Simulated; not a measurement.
# O9BaTa2Bi2, r2SCAN: a self-consistent calculation at fixed positions

Program: an electronic-structure code (development build), plane waves with its own PAW datasets. The cell is a slab in vacuum. It was generated, and needn't be a real material.

## Input

Lengths are in Å, energies in eV and positions fractional. Keys for the starting density, mixing and convergence are left out.

```yaml
crystal:
  lattice:
    - [13.106724, 0.0, 0.0]
    - [-0.589381, 3.885393, 0.0]
    - [0.0, 0.0, 20.62116593]
  atoms:
    - { symbol: O, position: [0.693047, 0.355308, 0.47275215] }
    - { symbol: O, position: [0.331923, 0.757442, 0.41219784] }
    - { symbol: Ba, position: [0.030519, 0.981565, 0.53185968] }
    - { symbol: Ta, position: [0.828575, 0.421701, 0.44375902] }
    - { symbol: Ta, position: [0.194974, 0.579447, 0.41623553] }
    - { symbol: O, position: [0.000354, 0.533016, 0.44631531] }
    - { symbol: O, position: [0.532579, 0.208224, 0.58780216] }
    - { symbol: O, position: [0.517952, 0.791343, 0.48810162] }
    - { symbol: O, position: [0.874664, 0.428308, 0.56041026] }
    - { symbol: O, position: [0.84627, 0.882223, 0.47247928] }
    - { symbol: O, position: [0.180899, 0.587136, 0.52600953] }
    - { symbol: O, position: [0.175006, 0.054382, 0.43047342] }
    - { symbol: Bi, position: [0.414512, 0.204807, 0.50108803] }
    - { symbol: Bi, position: [0.620058, 0.786218, 0.57338628] }
kpoints:
  mp_grid: { grid: [2, 5, 1], shift: [0.0, 0.0, 0.0] }
magnetization:
  spin_polarized: false
scf:
  occupations: { method: fermi_dirac }
  lower_state_search: "off"
hamiltonian:
  pseudopotentials: { kind: paw }
  xc: r2scan
efield:
  axis: 3
  dipole_correction: true
  amplitude: 0.113
basis:
  ecutwfc: 500
```

## Result

- Free energy: -55789.2189 eV per cell, -3984.9442 eV per atom (its zero depends on the PAW datasets)
- Energy extrapolated to zero smearing: -55789.1630 eV per cell
- Valence electrons: 120
- k-points at the start of the run: 6
- Spin: not polarised

Electrons near each atom are the smooth valence density's integral over a sphere (radii in Å: O 0.95, Ba 1.40, Ta 1.40, Bi 1.40). The spheres may overlap, only waves up to 11 Å⁻¹ are summed, and the values aren't ionic charges.

| Atom | Electrons |
|---|---|
| O 1 | 5.65 |
| O 2 | 5.69 |
| Ba 3 | 7.39 |
| Ta 4 | 11.40 |
| Ta 5 | 11.42 |
| O 6 | 5.59 |
| O 7 | 5.62 |
| O 8 | 5.56 |
| O 9 | 5.40 |
| O 10 | 5.72 |
| O 11 | 5.48 |
| O 12 | 5.75 |
| Bi 13 | 12.45 |
| Bi 14 | 12.54 |

Long-wave Fourier components of the smooth valence density, as its integral over the cell times exp(-iG·r), in electrons:

| h k l | d, Å | Re | Im |
|---|---|---|---|
| 0 0 1 | 20.621 | -111 | -6.05 |
| 1 0 0 | 12.959 | -1.45 | 0.69 |
| 1 0 1 | 10.972 | -9.22 | -10.5 |
| 1 0 -1 | 10.972 | 11.4 | 7.89 |
| 0 0 2 | 10.311 | 86.6 | 10.6 |
| 1 0 2 | 8.068 | 16.3 | 18.4 |
| 1 0 -2 | 8.068 | -16.8 | -12.8 |
| 0 0 3 | 6.874 | -54.0 | -12.8 |
| 2 0 0 | 6.479 | -0.04 | -2.41 |
| 2 0 1 | 6.181 | 5.21 | 12.5 |
| 2 0 -1 | 6.181 | -6.88 | -10.3 |
| 1 0 3 | 6.072 | -16.6 | -21.6 |
| 1 0 -3 | 6.072 | 16.1 | 13.1 |
| 2 0 2 | 5.486 | -7.40 | -17.0 |

This state isn't known to be the ground state.
